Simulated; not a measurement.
# CaPdIn2, a composed functional: a self-consistent calculation at fixed positions

Program: an electronic-structure code (development build), plane waves with its own PAW datasets. The cell is a crystal's, with a point defect. It was generated, and needn't be a real material.

## Input

Lengths are in Å, energies in eV and positions fractional. Keys for the starting density, mixing and convergence are left out.

```yaml
crystal:
  lattice:
    - [4.512372, 0.032957, 0.038262]
    - [-2.227644, 3.88416, -0.034008]
    - [0.061977, -0.027826, 7.20725]
  atoms:
    - { symbol: Ca, position: [0.96437, 0.924089, 0.002757] }
    - { symbol: Pd, position: [0.623623, 0.311251, 0.361374] }
    - { symbol: In, position: [0.377228, 0.709273, 0.247863] }
    - { symbol: In, position: [0.712861, 0.35244, 0.783607] }
kpoints:
  mp_grid: { grid: [5, 5, 3], shift: [0.0, 0.0, 0.5] }
magnetization:
  spin_polarized: false
scf:
  occupations: { method: fermi_dirac }
  lower_state_search: "off"
hamiltonian:
  pseudopotentials: { kind: paw }
  xc: { exchange: r2scan, correlation: pbesol }
basis:
  ecutwfc: 500
```

## Result

- Free energy: -20059.4859 eV per cell, -5014.8715 eV per atom (its zero depends on the PAW datasets)
- Energy extrapolated to zero smearing: -20059.4453 eV per cell
- Valence electrons: 54
- k-points at the start of the run: 38
- Spin: not polarised

Electrons near each atom are the smooth valence density's integral over a sphere (radii in Å: Ca 1.40, Pd 1.40, In 1.40). The spheres may overlap, only waves up to 11 Å⁻¹ are summed, and the values aren't ionic charges.

| Atom | Electrons |
|---|---|
| Ca 1 | 8.48 |
| Pd 2 | 17.22 |
| In 3 | 11.54 |
| In 4 | 11.37 |

Long-wave Fourier components of the smooth valence density, as the integral over the cell of the density times exp(-iG·r), in electrons:

| h k l | d, Å | Re | Im |
|---|---|---|---|
| 0 0 1 | 7.206 | 0.55 | -13.1 |
| 1 0 0 | 3.930 | -12.1 | 13.7 |
| 0 1 0 | 3.900 | -7.08 | -8.15 |
| 1 -1 0 | 3.881 | -9.14 | -13.5 |
| 0 0 2 | 3.603 | -12.4 | 16.1 |
| 1 0 1 | 3.467 | 4.49 | 8.34 |
| 1 -1 1 | 3.444 | 12.3 | 7.42 |
| 0 1 -1 | 3.441 | 1.87 | 8.46 |
| 1 0 -1 | 3.435 | 18.2 | -13.8 |
| 0 1 1 | 3.419 | 12.8 | 9.90 |
| 1 -1 -1 | 3.390 | 3.39 | 2.28 |
| 1 0 2 | 2.671 | 2.40 | -9.48 |
| 1 -1 2 | 2.665 | 24.7 | -6.55 |
| 0 1 -2 | 2.657 | -1.56 | 8.02 |

This state isn't known to be the ground state.
